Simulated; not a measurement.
# Ti4Zr6Ga6, a composed functional: a self-consistent calculation at fixed positions

Program: an electronic-structure code (development build), plane waves with its own PAW datasets. The cell is strained, with displaced atoms. It was generated, and needn't be a real material.

## Input

Lengths are in Å, energies in eV and positions fractional. Keys for the starting density, mixing and convergence are left out.

```yaml
crystal:
  lattice:
    - [7.901662, -0.054537, 0.033391]
    - [-3.998061, 6.953109, -0.009363]
    - [0.023224, 0.005888, 5.532193]
  atoms:
    - { symbol: Ti, position: [0.342331, 0.662241, 0.992776] }
    - { symbol: Ti, position: [0.663445, 0.348362, 0.506079] }
    - { symbol: Ti, position: [0.661766, 0.323025, 0.998927] }
    - { symbol: Ti, position: [0.36956, 0.690598, 0.518485] }
    - { symbol: Zr, position: [0.240873, 0.009638, 0.294782] }
    - { symbol: Zr, position: [0.25133, 0.249363, 0.743093] }
    - { symbol: Zr, position: [0.996161, 0.239075, 0.264732] }
    - { symbol: Zr, position: [0.775004, 0.031499, 0.757522] }
    - { symbol: Zr, position: [0.761773, 0.764753, 0.245926] }
    - { symbol: Zr, position: [0.011345, 0.766273, 0.745897] }
    - { symbol: Ga, position: [0.608428, 0.017919, 0.226978] }
    - { symbol: Ga, position: [0.602204, 0.595421, 0.773394] }
    - { symbol: Ga, position: [0.02226, 0.626051, 0.202878] }
    - { symbol: Ga, position: [0.398559, 0.006533, 0.691736] }
    - { symbol: Ga, position: [0.397413, 0.401252, 0.268797] }
    - { symbol: Ga, position: [0.984458, 0.396415, 0.776117] }
kpoints:
  mp_grid: { grid: [3, 3, 3], shift: [0.0, 0.0, 0.0] }
magnetization:
  spin_polarized: false
scf:
  occupations: { method: cold, width: 0.0223 }
  lower_state_search: "off"
hamiltonian:
  pseudopotentials: { kind: paw }
  xc: { exchange: r2scan, correlation: pbe }
basis:
  ecutwfc: 500
```

## Result

- Free energy: -57928.8875 eV per cell, -3620.5555 eV per atom (its zero depends on the PAW datasets)
- Energy extrapolated to zero smearing: -57928.8876 eV per cell
- Valence electrons: 198
- k-points at the start of the run: 14
- Spin: not polarised

Electrons near each atom are the smooth valence density's integral over a sphere (radii in Å: Ti 1.40, Zr 1.40, Ga 1.40). The spheres may overlap, only waves up to 11 Å⁻¹ are summed, and the values aren't ionic charges.

| Atom | Electrons |
|---|---|
| Ti 1 | 10.77 |
| Ti 2 | 10.79 |
| Ti 3 | 10.83 |
| Ti 4 | 10.77 |
| Zr 5 | 10.03 |
| Zr 6 | 9.95 |
| Zr 7 | 9.93 |
| Zr 8 | 9.95 |
| Zr 9 | 9.88 |
| Zr 10 | 9.91 |
| Ga 11 | 12.37 |
| Ga 12 | 12.38 |
| Ga 13 | 12.28 |
| Ga 14 | 12.48 |
| Ga 15 | 12.39 |
| Ga 16 | 12.39 |

Long-wave Fourier components of the smooth valence density, as its integral over the cell times exp(-iG·r), in electrons:

| h k l | d, Å | Re | Im |
|---|---|---|---|
| 0 1 0 | 6.925 | -11.2 | -2.76 |
| 1 -1 0 | 6.904 | -12.3 | -1.73 |
| 1 0 0 | 6.823 | -15.4 | 0.75 |
| 0 0 1 | 5.532 | -0.30 | 2.15 |
| 1 -1 1 | 4.330 | -3.11 | 3.10 |
| 0 1 1 | 4.327 | -7.44 | -0.45 |
| 0 1 -1 | 4.318 | -9.37 | 5.55 |
| 1 0 1 | 4.315 | 6.00 | 6.54 |
| 1 -1 -1 | 4.304 | -4.18 | 6.98 |
| 1 0 -1 | 4.279 | 7.20 | 7.34 |
| 1 -2 0 | 4.010 | -9.76 | -0.91 |
| 1 1 0 | 3.963 | 0.52 | 0.35 |
| 2 -1 0 | 3.950 | -9.50 | -3.41 |
| 0 2 0 | 3.463 | -2.66 | -3.74 |

This state isn't known to be the ground state.
